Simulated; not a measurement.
# Ti2O4H4, r2SCAN: a self-consistent calculation at fixed positions

Program: an electronic-structure code (development build), plane waves with its own PAW datasets. The cell is a known structure type with other elements put in, at an estimated volume. It was generated, and needn't be a real material.

## Input

Lengths are in Å, energies in eV and positions fractional. Keys for the starting density, mixing and convergence are left out.

```yaml
crystal:
  lattice:
    - [0.0, 5.33579954, 0.0]
    - [-1.54031376, 2.66789977, 4.67290573]
    - [1.54031376, 2.66789977, 4.67290573]
  atoms:
    - { symbol: Ti, position: [0.0, 0.0, 0.0], spin: 1.0 }
    - { symbol: Ti, position: [0.5, 0.5, 0.5], spin: -1.0 }
    - { symbol: O, position: [0.22255, 0.11085, 0.11075] }
    - { symbol: O, position: [0.72255, 0.61085, 0.61075] }
    - { symbol: O, position: [0.27745, 0.38915, 0.38925] }
    - { symbol: O, position: [0.77745, 0.88915, 0.88925] }
    - { symbol: H, position: [0.1182, 0.2152, 0.2151] }
    - { symbol: H, position: [0.6182, 0.7152, 0.7151] }
    - { symbol: H, position: [0.3818, 0.2848, 0.2849] }
    - { symbol: H, position: [0.8818, 0.7848, 0.7849] }
kpoints:
  mp_grid: { grid: [4, 6, 6], shift: [0.5, 0.0, 0.0] }
magnetization:
  spin_polarized: true
scf:
  occupations: { method: fermi_dirac }
hamiltonian:
  pseudopotentials: { kind: paw }
  xc: r2scan
basis:
  ecutwfc: 500
```

## Result

- Free energy: -7351.1862 eV per cell, -735.1186 eV per atom (its zero depends on the PAW datasets)
- Energy extrapolated to zero smearing: -7351.1358 eV per cell
- Valence electrons: 52
- k-points at the start of the run: 72
- Spin: collinear
- Total spin moment of the cell: about 0.0 μB

Electrons near each atom are the smooth valence density's integral over a sphere (radii in Å: Ti 1.40, O 0.95, H 0.66). The spheres may overlap, only waves up to 11 Å⁻¹ are summed, and the values aren't ionic charges. The spin moments are the program's own, from other spheres that don't overlap.

| Atom | Electrons | Spin moment, μB |
|---|---|---|
| Ti 1 | 11.64 | 1.09 |
| Ti 2 | 11.64 | -1.09 |
| O 3 | 5.98 | 0.00 |
| O 4 | 5.98 | 0.00 |
| O 5 | 5.98 | 0.00 |
| O 6 | 5.98 | 0.00 |
| H 7 | 1.04 | -0.01 |
| H 8 | 1.04 | 0.01 |
| H 9 | 1.04 | 0.01 |
| H 10 | 1.04 | -0.01 |

Long-wave Fourier components of the smooth valence density, as its integral over the cell times exp(-iG·r), in electrons:

| h k l | d, Å | Re | Im |
|---|---|---|---|
| 0 1 1 | 4.673 | 20.2 | 0.00 |
| 1 0 1 | 2.668 | 4.35 | 0.00 |
| 1 1 0 | 2.668 | 4.32 | 0.00 |
| 2 1 1 | 2.668 | 4.32 | 0.00 |
| 0 2 2 | 2.337 | -1.39 | 0.00 |
| 1 0 -1 | 2.317 | 24.4 | 0.00 |
| 1 1 2 | 2.317 | -1.89 | 0.00 |
| 1 2 1 | 2.317 | -2.00 | 0.00 |
| 1 -1 0 | 2.317 | 24.3 | 0.00 |
| 2 0 0 | 2.317 | -1.89 | 0.00 |
| 2 2 2 | 2.317 | 24.2 | 0.00 |
| 1 2 3 | 1.758 | 10.3 | 0.00 |
| 1 3 2 | 1.758 | 10.2 | 0.00 |
| 1 -2 -1 | 1.758 | 14.7 | 0.00 |

This state isn't known to be the ground state.
